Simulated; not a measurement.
# P9Gd2, r2SCAN: a self-consistent calculation at fixed positions

Program: an electronic-structure code (development build), plane waves with its own PAW datasets. The cell is a crystal's, with a point defect. It was generated, and needn't be a real material.

## Input

Lengths are in Å, energies in eV and positions fractional. Keys for the starting density, mixing and convergence are left out.

```yaml
crystal:
  lattice:
    - [4.833223, -0.0169, 0.012073]
    - [-0.032394, 9.290575, 0.014355]
    - [-1.134266, 0.011976, 5.15102]
  atoms:
    - { symbol: P, position: [0.29888, 0.24587, 0.869225] }
    - { symbol: P, position: [0.689342, 0.78415, 0.093231] }
    - { symbol: P, position: [0.377357, 0.599565, 0.028549] }
    - { symbol: P, position: [0.638434, 0.085714, 0.946628] }
    - { symbol: P, position: [0.629822, 0.39766, 0.967195] }
    - { symbol: P, position: [0.37809, 0.91373, 0.07129] }
    - { symbol: P, position: [0.275294, 0.521656, 0.405167] }
    - { symbol: P, position: [0.690696, 0.492902, 0.580498] }
    - { symbol: P, position: [0.270812, 0.953375, 0.395638] }
    - { symbol: Gd, position: [0.988321, 0.249385, 0.33517] }
    - { symbol: Gd, position: [0.990295, 0.72813, 0.662344] }
kpoints:
  mp_grid: { grid: [4, 2, 4], shift: [0.5, 0.0, 0.0] }
magnetization:
  spin_polarized: false
scf:
  occupations: { method: fermi_dirac }
  lower_state_search: standard
hamiltonian:
  pseudopotentials: { kind: paw }
  xc: r2scan
total_charge: -2
basis:
  ecutwfc: 500
```

## Result

- Free energy: -25494.3608 eV per cell, -2317.6692 eV per atom (its zero depends on the PAW datasets)
- Energy extrapolated to zero smearing: -25494.2250 eV per cell
- Valence electrons: 83
- k-points at the start of the run: 16
- Spin: not polarised

Electrons near each atom are the smooth valence density's integral over a sphere (radii in Å: P 1.39, Gd 1.40). The spheres may overlap, only waves up to 11 Å⁻¹ are summed, and the values aren't ionic charges.

| Atom | Electrons |
|---|---|
| P 1 | 4.93 |
| P 2 | 5.14 |
| P 3 | 4.91 |
| P 4 | 4.81 |
| P 5 | 4.99 |
| P 6 | 5.67 |
| P 7 | 5.00 |
| P 8 | 5.04 |
| P 9 | 4.92 |
| Gd 10 | 15.99 |
| Gd 11 | 16.04 |

Long-wave Fourier components of the smooth valence density, as its integral over the cell times exp(-iG·r), in electrons:

| h k l | d, Å | Re | Im |
|---|---|---|---|
| 0 1 0 | 9.290 | -5.30 | 1.42 |
| 0 0 1 | 5.154 | -5.10 | -2.24 |
| 1 0 0 | 4.723 | 14.5 | -1.45 |
| 0 2 0 | 4.645 | -19.3 | -1.40 |
| 0 1 1 | 4.513 | -11.8 | -4.85 |
| 0 1 -1 | 4.501 | 21.2 | 3.13 |
| 1 -1 0 | 4.221 | -1.92 | -1.65 |
| 1 1 0 | 4.199 | -0.37 | -2.80 |
| 1 0 -1 | 3.922 | -17.0 | 2.14 |
| 1 -1 -1 | 3.623 | -23.1 | 1.30 |
| 1 1 -1 | 3.603 | 21.2 | 5.48 |
| 0 2 1 | 3.456 | 10.7 | 0.15 |
| 0 2 -1 | 3.445 | 1.80 | 3.10 |
| 1 -2 0 | 3.322 | -24.3 | 0.68 |

This state isn't known to be the ground state.
